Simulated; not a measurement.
# SnGeHf, PBEsol with spin-orbit coupling: a self-consistent calculation at fixed positions

Program: an electronic-structure code (development build), plane waves with its own PAW datasets. The cell is a known structure type with other elements put in, then strained and with its atoms displaced. It was generated, and needn't be a real material.

## Input

Lengths are in Å, energies in eV and positions fractional. Keys for the starting density, mixing and convergence are left out.

```yaml
crystal:
  lattice:
    - [-0.05556, 3.256914, 3.245008]
    - [3.116894, -0.05605, 3.245498]
    - [3.026943, 3.167453, 0.033901]
  atoms:
    - { symbol: Sn, position: [0.450681, 0.486007, 0.544178] }
    - { symbol: Ge, position: [0.986875, 0.9956, 0.026023] }
    - { symbol: Hf, position: [0.230572, 0.276067, 0.267159] }
kpoints:
  mp_grid: { grid: [5, 5, 5], shift: [0.5, 0.0, 0.5] }
magnetization:
  noncollinear: true
  spin_orbit: true
scf:
  occupations: { method: cold, width: 0.0284 }
hamiltonian:
  pseudopotentials: { kind: paw_fr }
  xc: pbesol
basis:
  ecutwfc: 420
```

## Result

- Free energy: -25820.5900 eV per cell, -8606.8633 eV per atom (its zero depends on the PAW datasets)
- Energy extrapolated to zero smearing: -25820.5900 eV per cell
- Valence electrons: 54
- k-points at the start of the run: 63
- Spin: spinor wavefunctions, with every site's spin moment under 0.01 μB

Electrons near each atom are the smooth valence density's integral over a sphere (radii in Å: Sn 1.40, Ge 1.40, Hf 1.40). The spheres may overlap, only waves up to 11 Å⁻¹ are summed, and the values aren't ionic charges.

| Atom | Electrons |
|---|---|
| Sn 1 | 12.61 |
| Ge 2 | 13.00 |
| Hf 3 | 24.29 |

Long-wave Fourier components of the smooth valence density, as its integral over the cell times exp(-iG·r), in electrons:

| h k l | d, Å | Re | Im |
|---|---|---|---|
| 0 1 0 | 3.738 | -2.05 | -20.0 |
| 1 0 0 | 3.736 | 3.98 | -21.6 |
| 1 1 1 | 3.648 | 4.21 | 17.5 |
| 0 0 1 | 3.597 | -0.59 | -18.4 |
| 1 0 1 | 3.237 | 0.51 | -0.80 |
| 1 1 0 | 3.228 | -0.19 | 5.28 |
| 0 1 1 | 3.097 | 0.88 | 1.88 |
| 2 1 1 | 2.298 | 27.8 | 2.44 |
| 1 -1 0 | 2.291 | 27.6 | 5.78 |
| 0 1 -1 | 2.274 | 27.4 | 2.94 |
| 1 2 1 | 2.248 | 27.0 | -3.19 |
| 1 0 -1 | 2.222 | 25.9 | 8.34 |
| 1 1 2 | 2.188 | 26.2 | -5.98 |
| 2 0 1 | 1.973 | 0.76 | 10.1 |

This state isn't known to be the ground state.
